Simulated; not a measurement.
# Sc3RuC4Si, r2SCAN: a self-consistent calculation at fixed positions

Program: an electronic-structure code (development build), plane waves with its own PAW datasets. The cell is a crystal's, with a point defect. It was generated, and needn't be a real material.

## Input

Lengths are in Å, energies in eV and positions fractional. Keys for the starting density, mixing and convergence are left out.

```yaml
crystal:
  lattice:
    - [0.017607, 4.704032, 0.01425]
    - [3.495889, 0.012986, 0.020515]
    - [1.718378, 2.338853, -6.698765]
  atoms:
    - { symbol: Sc, position: [0.49694, 0.997239, 0.00305] }
    - { symbol: Sc, position: [0.190935, 0.199761, 0.613786] }
    - { symbol: Sc, position: [0.8138, 0.82213, 0.376601] }
    - { symbol: Ru, position: [0.994595, 0.503779, 0.998023] }
    - { symbol: C, position: [0.532512, 0.360183, 0.259098] }
    - { symbol: C, position: [0.208281, 0.359702, 0.257147] }
    - { symbol: C, position: [0.471301, 0.634693, 0.740618] }
    - { symbol: C, position: [0.784603, 0.618609, 0.742957] }
    - { symbol: Si, position: [0.691413, 0.27112, 0.653122] }
kpoints:
  mp_grid: { grid: [4, 5, 3], shift: [0.5, 0.5, 0.5] }
magnetization:
  spin_polarized: false
scf:
  occupations: { method: methfessel_paxton, width: 0.2313 }
  lower_state_search: "off"
hamiltonian:
  pseudopotentials: { kind: paw }
  xc: r2scan
total_charge: 1
basis:
  ecutwfc: 500
```

## Result

- Free energy: -13969.7635 eV per cell, -1552.1959 eV per atom (its zero depends on the PAW datasets)
- Energy extrapolated to zero smearing: -13969.7607 eV per cell
- Valence electrons: 68
- k-points at the start of the run: 30
- Spin: not polarised

Electrons near each atom are the smooth valence density's integral over a sphere (radii in Å: Sc 1.40, Ru 1.40, C 1.06, Si 1.40). The spheres may overlap, only waves up to 11 Å⁻¹ are summed, and the values aren't ionic charges.

| Atom | Electrons |
|---|---|
| Sc 1 | 9.62 |
| Sc 2 | 9.77 |
| Sc 3 | 9.62 |
| Ru 4 | 14.94 |
| C 5 | 3.78 |
| C 6 | 3.78 |
| C 7 | 4.21 |
| C 8 | 4.33 |
| Si 9 | 5.27 |

Long-wave Fourier components of the smooth valence density, as its integral over the cell times exp(-iG·r), in electrons:

| h k l | d, Å | Re | Im |
|---|---|---|---|
| 0 0 1 | 6.716 | 7.33 | 2.13 |
| 1 0 0 | 4.448 | 5.14 | 2.45 |
| 1 0 1 | 4.431 | 4.33 | -1.40 |
| 0 1 0 | 3.393 | -5.74 | -1.94 |
| 0 1 1 | 3.373 | -4.80 | 0.38 |
| 0 0 2 | 3.358 | 7.75 | -1.39 |
| 1 0 -1 | 3.253 | -3.06 | 0.25 |
| 1 0 2 | 3.233 | -3.00 | 0.20 |
| 1 1 1 | 2.816 | 1.06 | -0.02 |
| 1 -1 0 | 2.796 | 0.60 | -0.56 |
| 0 1 -1 | 2.771 | -7.55 | 2.70 |
| 0 1 2 | 2.740 | -7.81 | 0.55 |
| 1 1 0 | 2.609 | -21.4 | 0.07 |
| 1 -1 1 | 2.586 | -21.4 | -1.42 |

This state isn't known to be the ground state.
